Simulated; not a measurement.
# ReF, a composed functional: a self-consistent calculation at fixed positions

Program: an electronic-structure code (development build), plane waves with its own PAW datasets. The cell is a known structure type with other elements put in, at an estimated volume. It was generated, and needn't be a real material.

## Input

Lengths are in Å, energies in eV and positions fractional. Keys for the starting density, mixing and convergence are left out.

```yaml
crystal:
  lattice:
    - [0.0, 2.10421958, 2.10421958]
    - [2.10421958, 0.0, 2.10421958]
    - [2.10421958, 2.10421958, 0.0]
  atoms:
    - { symbol: Re, position: [0.0, 0.0, 0.0] }
    - { symbol: F, position: [0.5, 0.5, 0.5] }
kpoints:
  mp_grid: { grid: [7, 7, 7], shift: [0.0, 0.0, 0.0] }
magnetization:
  spin_polarized: false
scf:
  occupations: { method: fermi_dirac }
  lower_state_search: "off"
hamiltonian:
  pseudopotentials: { kind: paw }
  xc: { exchange: { rpw86: 0.57, rpbe: 0.43 }, correlation: vwn5 }
basis:
  ecutwfc: 420
```

## Result

- Free energy: -11817.8090 eV per cell, -5908.9045 eV per atom (its zero depends on the PAW datasets)
- Energy extrapolated to zero smearing: -11817.7757 eV per cell
- Valence electrons: 22
- k-points at the start of the run: 20
- Spin: not polarised

Electrons near each atom are the smooth valence density's integral over a sphere (radii in Å: Re 1.40, F 0.96). The spheres may overlap, only waves up to 11 Å⁻¹ are summed, and the values aren't ionic charges.

| Atom | Electrons |
|---|---|
| Re 1 | 14.19 |
| F 2 | 7.04 |

Long-wave Fourier components of the smooth valence density, as its integral over the cell times exp(-iG·r), in electrons:

| h k l | d, Å | Re | Im |
|---|---|---|---|
| 0 0 1 | 2.430 | 1.75 | 0.00 |
| 0 1 0 | 2.430 | 1.75 | 0.00 |
| 1 0 0 | 2.430 | 1.75 | 0.00 |
| 1 1 1 | 2.430 | 1.75 | 0.00 |
| 0 1 1 | 2.104 | 9.17 | 0.00 |
| 1 0 1 | 2.104 | 9.17 | 0.00 |
| 1 1 0 | 2.104 | 9.17 | 0.00 |
| 0 1 -1 | 1.488 | 5.01 | 0.00 |
| 1 0 -1 | 1.488 | 5.01 | 0.00 |
| 1 1 2 | 1.488 | 5.01 | 0.00 |
| 1 2 1 | 1.488 | 5.01 | 0.00 |
| 1 -1 0 | 1.488 | 5.01 | 0.00 |
| 2 1 1 | 1.488 | 5.01 | 0.00 |
| 0 1 2 | 1.269 | -0.86 | 0.00 |

This state isn't known to be the ground state.
